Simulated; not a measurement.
# Ir3Na, r2SCAN: a self-consistent calculation at fixed positions

Program: an electronic-structure code (development build), plane waves with its own PAW datasets. The cell is a known structure type with other elements put in, at an estimated volume. It was generated, and needn't be a real material.

## Input

Lengths are in Å, energies in eV and positions fractional. Keys for the starting density, mixing and convergence are left out.

```yaml
crystal:
  lattice:
    - [4.04888917, 0.0, 0.0]
    - [0.0, 4.04888917, 0.0]
    - [0.0, 0.0, 4.04888917]
  atoms:
    - { symbol: Ir, position: [0.0, 0.5, 0.5] }
    - { symbol: Ir, position: [0.5, 0.0, 0.5] }
    - { symbol: Ir, position: [0.5, 0.5, 0.0] }
    - { symbol: Na, position: [0.0, 0.0, 0.0] }
kpoints:
  mp_grid: { grid: [5, 5, 5], shift: [0.0, 0.0, 0.0] }
magnetization:
  spin_polarized: false
scf:
  occupations: { method: gaussian, width: 0.0112 }
  lower_state_search: "off"
hamiltonian:
  pseudopotentials: { kind: paw }
  xc: r2scan
basis:
  ecutwfc: 500
```

## Result

- Free energy: -37332.2196 eV per cell, -9333.0549 eV per atom (its zero depends on the PAW datasets)
- Energy extrapolated to zero smearing: -37332.2192 eV per cell
- Valence electrons: 60
- k-points at the start of the run: 10
- Spin: not polarised

Electrons near each atom are the smooth valence density's integral over a sphere (radii in Å: Ir 1.40, Na 1.40). The spheres may overlap, only waves up to 11 Å⁻¹ are summed, and the values aren't ionic charges.

| Atom | Electrons |
|---|---|
| Ir 1 | 15.77 |
| Ir 2 | 15.77 |
| Ir 3 | 15.77 |
| Na 4 | 8.76 |

Long-wave Fourier components of the smooth valence density, as its integral over the cell times exp(-iG·r), in electrons:

| h k l | d, Å | Re | Im |
|---|---|---|---|
| 0 0 1 | 4.049 | -4.99 | 0.00 |
| 0 1 0 | 4.049 | -4.99 | 0.00 |
| 1 0 0 | 4.049 | -4.99 | 0.00 |
| 0 1 1 | 2.863 | -2.94 | 0.00 |
| 0 1 -1 | 2.863 | -2.94 | 0.00 |
| 1 0 1 | 2.863 | -2.94 | 0.00 |
| 1 0 -1 | 2.863 | -2.94 | 0.00 |
| 1 1 0 | 2.863 | -2.94 | 0.00 |
| 1 -1 0 | 2.863 | -2.94 | 0.00 |
| 1 1 1 | 2.338 | 27.9 | 0.00 |
| 1 1 -1 | 2.338 | 27.9 | 0.00 |
| 1 -1 1 | 2.338 | 27.9 | 0.00 |
| 1 -1 -1 | 2.338 | 27.9 | 0.00 |
| 0 0 2 | 2.024 | 22.8 | 0.00 |

This state isn't known to be the ground state.
